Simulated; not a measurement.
# CN2PH4Br, r2SCAN: a self-consistent calculation at fixed positions

Program: an electronic-structure code (development build), plane waves with its own PAW datasets. The system is an isolated atom, molecule or cluster in a periodic box.

## Input

Lengths are in Å, energies in eV and positions fractional. Keys for the starting density, mixing and convergence are left out.

```yaml
crystal:
  lattice:
    - [12.941815, 0.0, 0.0]
    - [0.0, 10.552301, 0.0]
    - [0.0, 0.0, 11.201815]
  atoms:
    - { symbol: C, position: [0.631120973, 0.533739778, 0.398346333] }
    - { symbol: "N", position: [0.641298945, 0.458529241, 0.5060839] }
    - { symbol: "N", position: [0.543222765, 0.464065651, 0.57215378] }
    - { symbol: P, position: [0.452067015, 0.373432307, 0.547551496] }
    - { symbol: H, position: [0.697697801, 0.527920828, 0.349259383] }
    - { symbol: H, position: [0.612327877, 0.629243047, 0.420720815] }
    - { symbol: H, position: [0.558656732, 0.503819583, 0.350608533] }
    - { symbol: H, position: [0.652595664, 0.370756953, 0.480794581] }
    - { symbol: Br, position: [0.302302199, 0.388422239, 0.650740617] }
kpoints:
  mp_grid: { grid: [1, 1, 1], shift: [0.0, 0.0, 0.0] }
magnetization:
  spin_polarized: false
scf:
  occupations: { method: fixed }
  lower_state_search: "off"
hamiltonian:
  pseudopotentials: { kind: paw }
  xc: r2scan
basis:
  ecutwfc: 500
```

## Result

- Free energy: -4635.4876 eV per cell, -515.0542 eV per atom (its zero depends on the PAW datasets)
- Valence electrons: 30
- k-points at the start of the run: 1
- Spin: not polarised

Electrons near each atom are the smooth valence density's integral over a sphere (radii in Å: C 1.06, N 1.02, P 1.39, H 0.66, Br 1.40). The spheres may overlap, only waves up to 11 Å⁻¹ are summed, and the values aren't ionic charges.

| Atom | Electrons |
|---|---|
| C 1 | 4.80 |
| N 2 | 5.47 |
| N 3 | 5.22 |
| P 4 | 5.33 |
| H 5 | 0.96 |
| H 6 | 0.91 |
| H 7 | 0.85 |
| H 8 | 1.06 |
| Br 9 | 6.09 |

Long-wave Fourier components of the smooth valence density, as its integral over the cell times exp(-iG·r), in electrons:

| h k l | d, Å | Re | Im |
|---|---|---|---|
| 1 0 0 | 12.942 | -19.6 | 2.87 |
| 0 0 1 | 11.202 | -23.4 | 4.78 |
| 0 1 0 | 10.552 | -24.5 | -8.69 |
| 1 0 1 | 8.470 | 23.5 | -6.52 |
| 1 0 -1 | 8.470 | 8.70 | -2.10 |
| 1 1 0 | 8.178 | 12.1 | 0.97 |
| 1 -1 0 | 8.178 | 20.4 | -9.46 |
| 0 1 1 | 7.681 | 24.7 | 3.60 |
| 0 1 -1 | 7.681 | 14.0 | 9.58 |
| 1 1 1 | 6.605 | -19.6 | -0.38 |
| 1 1 -1 | 6.605 | -2.81 | 1.48 |
| 1 -1 1 | 6.605 | -18.4 | 13.1 |
| 1 -1 -1 | 6.605 | -12.6 | 5.47 |
| 2 0 0 | 6.471 | 1.17 | -7.47 |

This state isn't known to be the ground state.
